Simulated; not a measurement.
# HfGa2, r2SCAN: a self-consistent calculation at fixed positions

Program: an electronic-structure code (development build), plane waves with its own PAW datasets. The cell is a known structure type with other elements put in, at an estimated volume. It was generated, and needn't be a real material.

## Input

Lengths are in Å, energies in eV and positions fractional. Keys for the starting density, mixing and convergence are left out.

```yaml
crystal:
  lattice:
    - [3.771456, 0.0, 0.0]
    - [-1.885728, 3.266177, 0.0]
    - [0.0, 0.0, 4.179831]
  atoms:
    - { symbol: Hf, position: [0.0, 0.0, 0.0] }
    - { symbol: Ga, position: [0.3333, 0.6667, 0.5] }
    - { symbol: Ga, position: [0.6666, 0.3333, 0.5] }
kpoints:
  mp_grid: { grid: [6, 6, 4], shift: [0.0, 0.0, 0.5] }
magnetization:
  spin_polarized: false
scf:
  occupations: { method: fermi_dirac }
  lower_state_search: "off"
hamiltonian:
  pseudopotentials: { kind: paw }
  xc: r2scan
basis:
  ecutwfc: 500
```

## Result

- Free energy: -23313.8369 eV per cell, -7771.2790 eV per atom (its zero depends on the PAW datasets)
- Energy extrapolated to zero smearing: -23313.8292 eV per cell
- Valence electrons: 52
- k-points at the start of the run: 26
- Spin: not polarised

Electrons near each atom are the smooth valence density's integral over a sphere (radii in Å: Hf 1.40, Ga 1.40). The spheres may overlap, only waves up to 11 Å⁻¹ are summed, and the values aren't ionic charges.

| Atom | Electrons |
|---|---|
| Hf 1 | 23.80 |
| Ga 2 | 12.91 |
| Ga 3 | 12.91 |

Long-wave Fourier components of the smooth valence density, as its integral over the cell times exp(-iG·r), in electrons:

| h k l | d, Å | Re | Im |
|---|---|---|---|
| 0 0 1 | 4.180 | -0.51 | 0.00 |
| 0 1 0 | 3.266 | 8.66 | 0.00 |
| 1 0 0 | 3.266 | 8.65 | 0.00 |
| 1 -1 0 | 3.266 | 8.65 | 0.00 |
| 0 1 1 | 2.574 | 23.8 | 0.00 |
| 0 1 -1 | 2.574 | 23.8 | 0.00 |
| 1 0 1 | 2.574 | 23.8 | 0.00 |
| 1 0 -1 | 2.574 | 23.8 | 0.00 |
| 1 -1 1 | 2.574 | 23.8 | 0.00 |
| 1 -1 -1 | 2.574 | 23.8 | 0.00 |
| 0 0 2 | 2.090 | 27.1 | 0.00 |
| 1 1 0 | 1.886 | 24.4 | 0.00 |
| 1 -2 0 | 1.886 | 24.4 | 0.00 |
| 2 -1 0 | 1.886 | 24.4 | 0.01 |

This state isn't known to be the ground state.
